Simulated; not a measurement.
# WCr2S4, revPBE: a self-consistent calculation at fixed positions

Program: an electronic-structure code (development build), plane waves with its own PAW datasets. The cell is a known structure type with other elements put in, at an estimated volume. It was generated, and needn't be a real material.

## Input

Lengths are in Å, energies in eV and positions fractional. Keys for the starting density, mixing and convergence are left out.

```yaml
crystal:
  lattice:
    - [0.0, 5.35321403, 0.0]
    - [5.35321403, 0.0, 0.0]
    - [2.67660701, 2.67660701, -4.95014139]
  atoms:
    - { symbol: W, position: [0.0, 0.0, 0.0] }
    - { symbol: Cr, position: [0.0, 0.5, 0.0] }
    - { symbol: Cr, position: [0.5, 0.0, 0.0] }
    - { symbol: S, position: [0.357, 0.357, 0.7622] }
    - { symbol: S, position: [0.643, 0.1192, 0.2378] }
    - { symbol: S, position: [0.8808, 0.8808, 0.7622] }
    - { symbol: S, position: [0.1192, 0.643, 0.2378] }
kpoints:
  mp_grid: { grid: [4, 4, 4], shift: [0.0, 0.0, 0.0] }
magnetization:
  spin_polarized: false
scf:
  occupations: { method: fermi_dirac }
  lower_state_search: "off"
hamiltonian:
  pseudopotentials: { kind: paw }
  xc: revpbe
basis:
  ecutwfc: 420
```

## Result

- Free energy: -20775.0964 eV per cell, -2967.8709 eV per atom (its zero depends on the PAW datasets)
- Energy extrapolated to zero smearing: -20774.9443 eV per cell
- Valence electrons: 66
- k-points at the start of the run: 13
- Spin: not polarised

Electrons near each atom are the smooth valence density's integral over a sphere (radii in Å: W 1.40, Cr 1.40, S 1.32). The spheres may overlap, only waves up to 11 Å⁻¹ are summed, and the values aren't ionic charges.

| Atom | Electrons |
|---|---|
| W 1 | 13.52 |
| Cr 2 | 13.95 |
| Cr 3 | 13.95 |
| S 4 | 5.76 |
| S 5 | 5.76 |
| S 6 | 5.76 |
| S 7 | 5.76 |

Long-wave Fourier components of the smooth valence density, as its integral over the cell times exp(-iG·r), in electrons:

| h k l | d, Å | Re | Im |
|---|---|---|---|
| 0 0 1 | 4.950 | 35.9 | 0.00 |
| 0 1 0 | 4.709 | 11.5 | 0.00 |
| 0 1 1 | 4.709 | 11.5 | 0.00 |
| 1 0 0 | 4.709 | 11.5 | 0.00 |
| 1 0 1 | 4.709 | 11.5 | 0.00 |
| 1 1 1 | 3.785 | -12.1 | 0.00 |
| 1 -1 0 | 3.785 | -12.1 | 0.00 |
| 1 1 0 | 3.007 | -11.4 | 10.4 |
| 1 1 2 | 3.007 | -11.4 | -10.4 |
| 1 -1 1 | 3.007 | -11.4 | 10.4 |
| 1 -1 -1 | 3.007 | -11.4 | -10.4 |
| 0 1 2 | 2.809 | 6.41 | 0.00 |
| 0 1 -1 | 2.809 | 6.41 | 0.00 |
| 1 0 2 | 2.809 | 6.41 | 0.00 |

This state isn't known to be the ground state.
